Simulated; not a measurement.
# S2Ge2, PBE: a self-consistent calculation at fixed positions

Program: an electronic-structure code (development build), plane waves with its own PAW datasets. The cell is a known structure type with other elements put in, then strained and with its atoms displaced. It was generated, and needn't be a real material.

## Input

Lengths are in Å, energies in eV and positions fractional. Keys for the starting density, mixing and convergence are left out.

```yaml
crystal:
  lattice:
    - [0.087108, 3.30762, 3.453524]
    - [3.505234, 0.0288, 3.511831]
    - [3.435348, 3.296042, 0.098686]
  atoms:
    - { symbol: S, position: [0.526113, 0.455349, 0.479795] }
    - { symbol: S, position: [0.697463, 0.752641, 0.866944] }
    - { symbol: Ge, position: [0.963382, 0.023269, 0.984629] }
    - { symbol: Ge, position: [0.218321, 0.244869, 0.301813] }
kpoints:
  mp_grid: { grid: [5, 5, 5], shift: [0.5, 0.0, 0.0] }
magnetization:
  spin_polarized: false
scf:
  occupations: { method: fermi_dirac }
  lower_state_search: "off"
hamiltonian:
  pseudopotentials: { kind: paw }
  xc: pbe
basis:
  ecutwfc: 420
```

## Result

- Free energy: -10392.3660 eV per cell, -2598.0915 eV per atom (its zero depends on the PAW datasets)
- Energy extrapolated to zero smearing: -10392.3327 eV per cell
- Valence electrons: 40
- k-points at the start of the run: 63
- Spin: not polarised

Electrons near each atom are the smooth valence density's integral over a sphere (radii in Å: S 1.32, Ge 1.40). The spheres may overlap, only waves up to 11 Å⁻¹ are summed, and the values aren't ionic charges.

| Atom | Electrons |
|---|---|
| S 1 | 5.14 |
| S 2 | 5.13 |
| Ge 3 | 12.62 |
| Ge 4 | 12.62 |

Long-wave Fourier components of the smooth valence density, as its integral over the cell times exp(-iG·r), in electrons:

| h k l | d, Å | Re | Im |
|---|---|---|---|
| 1 1 1 | 3.983 | 6.76 | 8.66 |
| 0 1 0 | 3.938 | 7.70 | -9.85 |
| 1 0 0 | 3.854 | 7.99 | -4.18 |
| 0 0 1 | 3.836 | 6.11 | -6.95 |
| 1 1 0 | 3.430 | 0.37 | -2.09 |
| 0 1 1 | 3.424 | 1.01 | 5.83 |
| 1 0 1 | 3.287 | -0.20 | 5.59 |
| 1 2 1 | 2.481 | 20.0 | -0.12 |
| 2 1 1 | 2.388 | 18.9 | 4.16 |
| 1 1 2 | 2.377 | 17.5 | -1.95 |
| 1 0 -1 | 2.370 | 17.4 | 6.09 |
| 1 -1 0 | 2.366 | 18.5 | 4.27 |
| 0 1 -1 | 2.360 | 18.4 | 2.16 |
| 2 2 1 | 2.094 | 7.59 | -4.95 |

This state isn't known to be the ground state.
